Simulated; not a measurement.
# Tb4S3N2, PBE: a self-consistent calculation at fixed positions

Program: an electronic-structure code (development build), plane waves with its own PAW datasets. The cell is disordered. It was generated, and needn't be a real material.

## Input

Lengths are in Å, energies in eV and positions fractional. Keys for the starting density, mixing and convergence are left out.

```yaml
crystal:
  lattice:
    - [6.860341, -0.773832, -0.016103]
    - [0.482033, 5.427437, 1.144208]
    - [-0.778927, 0.095348, 5.342381]
  atoms:
    - { symbol: Tb, position: [0.265526, 0.45026, 0.956068] }
    - { symbol: Tb, position: [0.369525, 0.809656, 0.398468] }
    - { symbol: S, position: [0.268239, 0.2756, 0.493761] }
    - { symbol: "N", position: [0.728835, 0.831732, 0.650454] }
    - { symbol: "N", position: [0.246102, 0.986387, 0.909943] }
    - { symbol: S, position: [0.020486, 0.006533, 0.606364] }
    - { symbol: S, position: [0.526034, 0.857685, 0.903827] }
    - { symbol: Tb, position: [0.684997, 0.322088, 0.525714] }
    - { symbol: Tb, position: [0.910042, 0.984896, 0.092327] }
kpoints:
  mp_grid: { grid: [3, 4, 4], shift: [0.5, 0.0, 0.0] }
magnetization:
  spin_polarized: false
scf:
  occupations: { method: fermi_dirac }
  lower_state_search: "off"
hamiltonian:
  pseudopotentials: { kind: paw }
  xc: pbe
basis:
  ecutwfc: 420
```

## Result

- Free energy: -43232.2072 eV per cell, -4803.5786 eV per atom (its zero depends on the PAW datasets)
- Energy extrapolated to zero smearing: -43230.6049 eV per cell
- Valence electrons: 104
- k-points at the start of the run: 26
- Spin: not polarised

Electrons near each atom are the smooth valence density's integral over a sphere (radii in Å: Tb 1.40, S 1.32, N 1.02). The spheres may overlap, only waves up to 11 Å⁻¹ are summed, and the values aren't ionic charges.

| Atom | Electrons |
|---|---|
| Tb 1 | 16.87 |
| Tb 2 | 16.93 |
| S 3 | 5.44 |
| N 4 | 4.53 |
| N 5 | 4.65 |
| S 6 | 5.43 |
| S 7 | 5.37 |
| Tb 8 | 16.84 |
| Tb 9 | 16.89 |

Long-wave Fourier components of the smooth valence density, as its integral over the cell times exp(-iG·r), in electrons:

| h k l | d, Å | Re | Im |
|---|---|---|---|
| 1 0 0 | 6.828 | -6.75 | -9.58 |
| 0 1 0 | 5.446 | 13.1 | 0.26 |
| 0 0 1 | 5.225 | -3.14 | 0.10 |
| 1 0 -1 | 4.477 | 19.0 | -10.8 |
| 1 1 0 | 4.272 | 22.6 | 4.47 |
| 1 -1 0 | 4.242 | 4.98 | 15.8 |
| 0 1 1 | 4.233 | 9.66 | -4.24 |
| 1 0 1 | 3.885 | 14.7 | -14.8 |
| 1 -1 -1 | 3.794 | 21.1 | 16.7 |
| 0 1 -1 | 3.432 | -3.95 | 10.2 |
| 1 1 1 | 3.429 | -13.6 | 12.7 |
| 2 0 0 | 3.414 | -21.2 | 15.3 |
| 1 1 -1 | 3.198 | -6.16 | 30.3 |
| 2 0 -1 | 3.071 | -12.0 | 17.8 |

This state isn't known to be the ground state.
